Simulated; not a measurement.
# Fe2N4C2, PBE with spin-orbit coupling: a self-consistent calculation at fixed positions

Program: an electronic-structure code (development build), plane waves with its own PAW datasets. The cell matches entry 7054164 of the Crystallography Open Database, at 1.034 times its volume per atom.

## Input

Lengths are in Å, energies in eV and positions fractional. Keys for the starting density, mixing and convergence are left out.

```yaml
crystal:
  lattice:
    - [1.653025, 2.863122, 0.0]
    - [-1.653025, 2.863122, 0.0]
    - [0.0, 0.0, 9.507635]
  atoms:
    - { symbol: Fe, position: [0.0, 0.0, 0.5], spin: 4, spin_axis: [0.0, 0.0, 1.0] }
    - { symbol: Fe, position: [0.0, 0.0, 0.0], spin: -4, spin_axis: [0.0, 0.0, 1.0] }
    - { symbol: "N", position: [0.6667, 0.6666, 0.3795] }
    - { symbol: "N", position: [0.3334, 0.3333, 0.8795] }
    - { symbol: "N", position: [0.6667, 0.6666, 0.1205] }
    - { symbol: "N", position: [0.3333, 0.3333, 0.6205] }
    - { symbol: C, position: [0.6667, 0.6666, 0.25] }
    - { symbol: C, position: [0.3334, 0.3333, 0.75] }
kpoints:
  mp_grid: { grid: [6, 6, 2], shift: [0.0, 0.0, 0.0] }
magnetization:
  noncollinear: true
  spin_orbit: true
scf:
  occupations: { method: gaussian, width: 0.2871 }
hamiltonian:
  pseudopotentials: { kind: paw_fr }
  xc: pbe
basis:
  ecutwfc: 420
```

## Result

- Free energy: -10997.3907 eV per cell, -1374.6738 eV per atom (its zero depends on the PAW datasets)
- Energy extrapolated to zero smearing: -10997.2849 eV per cell
- Valence electrons: 60
- k-points at the start of the run: 72
- Spin: spinor wavefunctions
- Total spin moment of the cell: about (0.0, 0.0, 0.0) μB

Electrons near each atom are the smooth valence density's integral over a sphere (radii in Å: Fe 1.40, N 1.02, C 1.06). The spheres may overlap, only waves up to 11 Å⁻¹ are summed, and the values aren't ionic charges. The spin moments are the program's own, under a smooth weight round each atom that overlaps its neighbours', so an atom can show some of a neighbour's spin and they needn't add up to the total.

| Atom | Electrons | Spin moment (x, y, z), μB |
|---|---|---|
| Fe 1 | 15.25 | 0.01, -0.01, 3.24 |
| Fe 2 | 15.25 | -0.01, 0.01, -3.24 |
| N 3 | 5.34 | 0.00, 0.00, 0.18 |
| N 4 | 5.34 | 0.00, 0.00, -0.18 |
| N 5 | 5.34 | 0.00, 0.00, -0.18 |
| N 6 | 5.34 | 0.00, 0.00, 0.18 |
| C 7 | 5.22 | 0.00, 0.00, 0.00 |
| C 8 | 5.22 | 0.00, 0.00, 0.00 |

Long-wave Fourier components of the smooth valence density, as the integral over the cell of the density times exp(-iG·r), in electrons:

| h k l | d, Å | Re | Im |
|---|---|---|---|
| 0 0 2 | 4.754 | 22.2 | 0.00 |
| 0 1 0 | 2.863 | 13.4 | 0.00 |
| 1 0 0 | 2.863 | 13.4 | 0.00 |
| 1 1 0 | 2.863 | 13.4 | 0.00 |
| 0 1 1 | 2.741 | 10.9 | 0.00 |
| 0 1 -1 | 2.741 | -10.9 | 0.00 |
| 1 0 1 | 2.741 | 10.9 | 0.00 |
| 1 0 -1 | 2.741 | -10.9 | 0.00 |
| 1 1 1 | 2.741 | -10.9 | 0.00 |
| 1 1 -1 | 2.741 | 10.9 | 0.00 |
| 0 1 2 | 2.453 | 21.3 | 0.00 |
| 0 1 -2 | 2.453 | 21.3 | 0.00 |
| 1 0 2 | 2.453 | 21.3 | 0.00 |
| 1 0 -2 | 2.453 | 21.3 | 0.00 |

This state isn't known to be the ground state.
